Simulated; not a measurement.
# P4K4Pd2, PBE: a self-consistent calculation at fixed positions

Program: an electronic-structure code (development build), plane waves with its own PAW datasets. The cell is strained, with displaced atoms. It was generated, and needn't be a real material.

## Input

Lengths are in Å, energies in eV and positions fractional. Keys for the starting density, mixing and convergence are left out.

```yaml
crystal:
  lattice:
    - [6.354105, 0.0922, -0.076568]
    - [3.076235, -6.842006, -0.043308]
    - [0.071086, -0.004266, -5.884388]
  atoms:
    - { symbol: P, position: [0.280031, 0.786284, 0.744059] }
    - { symbol: P, position: [0.692094, 0.227678, 0.266397] }
    - { symbol: P, position: [0.040375, 0.198076, 0.256341] }
    - { symbol: P, position: [0.937223, 0.77793, 0.73989] }
    - { symbol: K, position: [0.355315, 0.206464, 0.781174] }
    - { symbol: K, position: [0.606922, 0.879141, 0.191579] }
    - { symbol: Pd, position: [0.979212, 0.02208, 0.02012] }
    - { symbol: Pd, position: [0.01652, 0.002743, 0.52007] }
    - { symbol: K, position: [0.677405, 0.534499, 0.745946] }
    - { symbol: K, position: [0.26027, 0.457183, 0.246417] }
kpoints:
  mp_grid: { grid: [3, 3, 3], shift: [0.0, 0.5, 0.0] }
magnetization:
  spin_polarized: false
scf:
  occupations: { method: fermi_dirac }
  lower_state_search: "off"
hamiltonian:
  pseudopotentials: { kind: paw }
  xc: pbe
basis:
  ecutwfc: 420
```

## Result

- Free energy: -23121.4016 eV per cell, -2312.1402 eV per atom (its zero depends on the PAW datasets)
- Energy extrapolated to zero smearing: -23121.3968 eV per cell
- Valence electrons: 92
- k-points at the start of the run: 14
- Spin: not polarised

Electrons near each atom are the smooth valence density's integral over a sphere (radii in Å: P 1.39, K 1.40, Pd 1.40). The spheres may overlap, only waves up to 11 Å⁻¹ are summed, and the values aren't ionic charges.

| Atom | Electrons |
|---|---|
| P 1 | 4.82 |
| P 2 | 4.83 |
| P 3 | 5.46 |
| P 4 | 4.70 |
| K 5 | 7.84 |
| K 6 | 7.88 |
| Pd 7 | 17.69 |
| Pd 8 | 17.75 |
| K 9 | 8.00 |
| K 10 | 7.98 |

Long-wave Fourier components of the smooth valence density, as its integral over the cell times exp(-iG·r), in electrons:

| h k l | d, Å | Re | Im |
|---|---|---|---|
| 0 1 0 | 6.886 | 29.1 | -4.97 |
| 0 0 1 | 5.883 | 3.11 | 0.33 |
| 1 0 0 | 5.832 | 22.9 | -1.18 |
| 1 1 0 | 5.704 | 24.1 | 0.34 |
| 0 1 1 | 4.477 | -3.77 | -4.30 |
| 0 1 -1 | 4.468 | 7.38 | 1.70 |
| 1 0 1 | 4.187 | -1.96 | 2.08 |
| 1 1 1 | 4.142 | 2.90 | 4.14 |
| 1 0 -1 | 4.098 | -3.25 | 4.40 |
| 1 1 -1 | 4.050 | -10.2 | -0.17 |
| 1 -1 0 | 3.773 | 32.4 | 3.80 |
| 1 2 0 | 3.670 | 23.7 | -2.86 |
| 0 2 0 | 3.443 | 22.2 | -1.00 |
| 1 -1 1 | 3.195 | 21.8 | 11.0 |

This state isn't known to be the ground state.
